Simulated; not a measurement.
# Rb2O4H6, r2SCAN: a self-consistent calculation at fixed positions

Program: an electronic-structure code (development build), plane waves with its own PAW datasets. The cell is a known structure type with other elements put in, then strained and with its atoms displaced. It was generated, and needn't be a real material.

## Input

Lengths are in Å, energies in eV and positions fractional. Keys for the starting density, mixing and convergence are left out.

```yaml
crystal:
  lattice:
    - [0.008887, 4.465336, 0.010638]
    - [4.385332, 0.008887, -0.054638]
    - [2.293549, 2.218334, -7.775593]
  atoms:
    - { symbol: Rb, position: [0.870982, 0.136906, 0.756154] }
    - { symbol: Rb, position: [0.122904, 0.893245, 0.251076] }
    - { symbol: O, position: [0.685178, 0.455879, 0.101016] }
    - { symbol: O, position: [0.478825, 0.718069, 0.583741] }
    - { symbol: O, position: [0.282138, 0.551383, 0.907023] }
    - { symbol: O, position: [0.571351, 0.300945, 0.407001] }
    - { symbol: H, position: [0.617734, 0.379535, 0.247429] }
    - { symbol: H, position: [0.373973, 0.633154, 0.749913] }
    - { symbol: H, position: [0.510754, 0.505876, 0.995499] }
    - { symbol: H, position: [0.513681, 0.000701, 0.494028] }
    - { symbol: H, position: [0.006323, 0.510916, 0.996411] }
    - { symbol: H, position: [0.506566, 0.504662, 0.503196] }
kpoints:
  mp_grid: { grid: [4, 4, 3], shift: [0.5, 0.0, 0.0] }
magnetization:
  spin_polarized: false
scf:
  occupations: { method: fermi_dirac, width: 0.0485 }
  lower_state_search: "off"
hamiltonian:
  pseudopotentials: { kind: paw }
  xc: r2scan
basis:
  ecutwfc: 500
```

## Result

- Free energy: -8928.5361 eV per cell, -744.0447 eV per atom (its zero depends on the PAW datasets)
- Energy extrapolated to zero smearing: -8928.5361 eV per cell
- Valence electrons: 48
- k-points at the start of the run: 24
- Spin: not polarised

Electrons near each atom are the smooth valence density's integral over a sphere (radii in Å: Rb 1.40, O 0.95, H 0.66). The spheres may overlap, only waves up to 11 Å⁻¹ are summed, and the values aren't ionic charges.

| Atom | Electrons |
|---|---|
| Rb 1 | 7.44 |
| Rb 2 | 7.44 |
| O 3 | 5.78 |
| O 4 | 5.78 |
| O 5 | 5.76 |
| O 6 | 5.76 |
| H 7 | 0.88 |
| H 8 | 0.74 |
| H 9 | 0.61 |
| H 10 | 0.72 |
| H 11 | 0.63 |
| H 12 | 0.65 |

Long-wave Fourier components of the smooth valence density, as its integral over the cell times exp(-iG·r), in electrons:

| h k l | d, Å | Re | Im |
|---|---|---|---|
| 0 0 1 | 7.752 | -0.15 | -0.56 |
| 1 0 0 | 4.296 | -7.48 | 1.54 |
| 1 0 1 | 4.285 | 7.61 | -1.08 |
| 0 1 1 | 4.247 | -7.45 | -0.34 |
| 0 1 0 | 4.192 | -6.90 | -0.30 |
| 0 0 2 | 3.876 | -1.29 | 0.64 |
| 1 0 -1 | 3.387 | 5.90 | -2.00 |
| 0 1 2 | 3.385 | -5.45 | 1.40 |
| 1 0 2 | 3.371 | -6.08 | 1.39 |
| 0 1 -1 | 3.303 | -5.48 | -0.11 |
| 1 1 1 | 3.135 | -0.06 | 0.00 |
| 1 -1 0 | 3.122 | -0.11 | 0.04 |
| 1 1 2 | 2.921 | -18.8 | 1.53 |
| 1 -1 -1 | 2.917 | 19.0 | 1.22 |

This state isn't known to be the ground state.
